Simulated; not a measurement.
# PdI2Cs2Br4, PBE: a self-consistent calculation at fixed positions

Program: an electronic-structure code (development build), plane waves with its own PAW datasets. The cell is a slab in vacuum. It was generated, and needn't be a real material.

## Input

Lengths are in Å, energies in eV and positions fractional. Keys for the starting density, mixing and convergence are left out.

```yaml
crystal:
  lattice:
    - [7.162473, 0.0, 0.0]
    - [-2.89936, 7.080669, 0.0]
    - [0.0, 0.0, 21.90456242]
  atoms:
    - { symbol: Pd, position: [0.597529, 0.450488, 0.62123737] }
    - { symbol: I, position: [0.257172, 0.749209, 0.42662054] }
    - { symbol: I, position: [0.37229, 0.586717, 0.49718169] }
    - { symbol: Cs, position: [0.941864, 0.088139, 0.54690744] }
    - { symbol: Cs, position: [0.686195, 0.342004, 0.39746011] }
    - { symbol: Br, position: [0.169384, 0.22996, 0.39826302] }
    - { symbol: Br, position: [0.722879, 0.848311, 0.37876263] }
    - { symbol: Br, position: [0.508731, 0.123171, 0.54759481] }
    - { symbol: Br, position: [0.931465, 0.565865, 0.55144455] }
kpoints:
  mp_grid: { grid: [3, 3, 1], shift: [0.0, 0.5, 0.0] }
magnetization:
  spin_polarized: false
scf:
  occupations: { method: fermi_dirac }
hamiltonian:
  pseudopotentials: { kind: paw }
  xc: pbe
basis:
  ecutwfc: 420
efield:
  axis: 3
  dipole_correction: true
  amplitude: -0.209
```

## Result

- Free energy: -44475.6174 eV per cell, -4941.7353 eV per atom (its zero depends on the PAW datasets)
- Energy extrapolated to zero smearing: -44475.4676 eV per cell
- Valence electrons: 98
- k-points at the start of the run: 5
- Spin: not polarised

Electrons near each atom are the smooth valence density's integral over a sphere (radii in Å: Pd 1.40, I 1.40, Cs 1.40, Br 1.40). The spheres may overlap, only waves up to 11 Å⁻¹ are summed, and the values aren't ionic charges.

| Atom | Electrons |
|---|---|
| Pd 1 | 16.91 |
| I 2 | 15.24 |
| I 3 | 15.26 |
| Cs 4 | 6.69 |
| Cs 5 | 6.68 |
| Br 6 | 5.98 |
| Br 7 | 5.94 |
| Br 8 | 6.02 |
| Br 9 | 6.00 |

Long-wave Fourier components of the smooth valence density, as its integral over the cell times exp(-iG·r), in electrons:

| h k l | d, Å | Re | Im |
|---|---|---|---|
| 0 0 1 | 21.905 | -83.8 | -2.82 |
| 0 0 2 | 10.952 | 48.8 | 4.60 |
| 0 0 3 | 7.301 | -10.5 | -4.92 |
| 0 1 0 | 7.081 | -23.5 | 5.47 |
| 0 1 1 | 6.737 | 27.6 | -16.3 |
| 0 1 -1 | 6.737 | 11.4 | 3.34 |
| 1 0 0 | 6.628 | -19.3 | -4.07 |
| 1 0 1 | 6.344 | 5.40 | 0.88 |
| 1 0 -1 | 6.344 | 25.6 | 13.5 |
| 1 -1 0 | 6.136 | -0.14 | 0.13 |
| 0 1 2 | 5.946 | -23.4 | 21.8 |
| 0 1 -2 | 5.946 | 3.40 | -4.22 |
| 1 -1 1 | 5.909 | 13.8 | 4.46 |
| 1 -1 -1 | 5.909 | -8.81 | -10.9 |

This state isn't known to be the ground state.
